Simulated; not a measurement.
# Be4Ag2, r2SCAN: a self-consistent calculation at fixed positions

Program: an electronic-structure code (development build), plane waves with its own PAW datasets. The cell is a crystal's, with a point defect. It was generated, and needn't be a real material.

## Input

Lengths are in Å, energies in eV and positions fractional. Keys for the starting density, mixing and convergence are left out.

```yaml
crystal:
  lattice:
    - [0.02034, 3.034108, 3.034586]
    - [3.072245, 0.027715, 3.027211]
    - [3.087338, 3.041825, 0.012622]
  atoms:
    - { symbol: Be, position: [0.997527, 0.001347, 0.983121] }
    - { symbol: Ag, position: [0.24549, 0.256397, 0.238772] }
    - { symbol: Be, position: [0.625244, 0.615638, 0.630735] }
    - { symbol: Be, position: [0.137454, 0.62513, 0.61062] }
    - { symbol: Be, position: [0.596447, 0.646834, 0.116779] }
    - { symbol: Ag, position: [0.620405, 0.134014, 0.635961] }
kpoints:
  mp_grid: { grid: [5, 5, 5], shift: [0.0, 0.0, 0.0] }
magnetization:
  spin_polarized: false
scf:
  occupations: { method: gaussian, width: 0.0237 }
  lower_state_search: "off"
hamiltonian:
  pseudopotentials: { kind: paw }
  xc: r2scan
basis:
  ecutwfc: 500
```

## Result

- Free energy: -15578.0512 eV per cell, -2596.3419 eV per atom (its zero depends on the PAW datasets)
- Energy extrapolated to zero smearing: -15578.0512 eV per cell
- Valence electrons: 46
- k-points at the start of the run: 63
- Spin: not polarised

Electrons near each atom are the smooth valence density's integral over a sphere (radii in Å: Be 1.31, Ag 1.40). The spheres may overlap, only waves up to 11 Å⁻¹ are summed, and the values aren't ionic charges.

| Atom | Electrons |
|---|---|
| Be 1 | 2.01 |
| Ag 2 | 18.69 |
| Be 3 | 2.81 |
| Be 4 | 2.83 |
| Be 5 | 2.85 |
| Ag 6 | 19.18 |

Long-wave Fourier components of the smooth valence density, as its integral over the cell times exp(-iG·r), in electrons:

| h k l | d, Å | Re | Im |
|---|---|---|---|
| 1 1 1 | 3.533 | -11.4 | 4.49 |
| 0 0 1 | 3.513 | -7.99 | -2.67 |
| 1 0 0 | 3.502 | -9.71 | -3.91 |
| 0 1 0 | 3.490 | 7.65 | -22.3 |
| 0 1 1 | 3.070 | -10.5 | 11.7 |
| 1 1 0 | 3.025 | -11.6 | 12.1 |
| 1 0 1 | 3.024 | -12.7 | -13.2 |
| 1 1 2 | 2.167 | 18.2 | -0.31 |
| 1 2 1 | 2.156 | 0.44 | 1.55 |
| 1 0 -1 | 2.153 | 18.2 | 0.52 |
| 2 1 1 | 2.146 | 18.1 | 0.25 |
| 1 -1 0 | 2.142 | 0.32 | -0.09 |
| 0 1 -1 | 2.131 | 0.26 | -1.09 |
| 1 2 2 | 1.854 | 4.51 | -13.6 |

This state isn't known to be the ground state.
